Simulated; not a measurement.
# K, a composed functional: a self-consistent calculation at fixed positions

Program: an electronic-structure code (development build), plane waves with its own PAW datasets. The cell is a known structure type with other elements put in, then strained and with its atoms displaced. It was generated, and needn't be a real material.

## Input

Lengths are in Å, energies in eV and positions fractional. Keys for the starting density, mixing and convergence are left out.

```yaml
crystal:
  lattice:
    - [-2.979359, 2.769013, 2.879336]
    - [2.967139, -3.015753, 3.113857]
    - [2.924012, 2.960407, -3.126076]
  atoms:
    - { symbol: K, position: [0.008546, 0.997573, 0.00263] }
kpoints:
  mp_grid: { grid: [4, 3, 4], shift: [0, 0, 0] }
magnetization:
  spin_polarized: false
scf:
  occupations: { method: fermi_dirac }
hamiltonian:
  pseudopotentials: { kind: paw }
  xc: { preset: r2scan0, exx: 0.058 }
basis:
  ecutwfc: 500
```

## Result

The hybrid ran on the mesh above. Its free energy and density were then corrected to a 5×4×5 mesh, by adding the change that an r2SCAN run showed between the two meshes.

- Free energy: -1542.4189 eV per cell, -1542.4189 eV per atom (its zero depends on the PAW datasets)
- Valence electrons: 9
- k-points at the start of the run: 26
- Spin: not polarised

Electrons near each atom are the smooth valence density's integral over a sphere (radii in Å: K 1.40). The spheres may overlap, only waves up to 11 Å⁻¹ are summed, and the values aren't ionic charges.

| Atom | Electrons |
|---|---|
| K 1 | 7.78 |

Long-wave Fourier components of the smooth valence density, as its integral over the cell times exp(-iG·r), in electrons:

| h k l | d, Å | Re | Im |
|---|---|---|---|
| 0 1 -1 | 4.316 | 6.37 | 0.20 |
| 1 0 -1 | 4.207 | 6.29 | -0.23 |
| 0 1 0 | 4.184 | 6.27 | 0.10 |
| 1 -1 0 | 4.141 | 6.23 | -0.43 |
| 0 0 1 | 4.062 | 6.18 | -0.10 |
| 1 0 0 | 3.967 | 6.10 | -0.33 |
| 1 1 -1 | 2.989 | 5.05 | -0.11 |
| 1 -1 -1 | 2.945 | 4.98 | -0.26 |
| 1 -1 1 | 2.857 | 4.83 | -0.41 |
| 0 2 -1 | 2.492 | 4.17 | 0.20 |
| 1 1 -2 | 2.484 | 4.16 | -0.02 |
| 1 -2 0 | 2.445 | 4.06 | -0.34 |
| 1 -2 1 | 2.443 | 4.05 | -0.41 |
| 1 0 -2 | 2.421 | 4.02 | -0.08 |

This state isn't known to be the ground state.
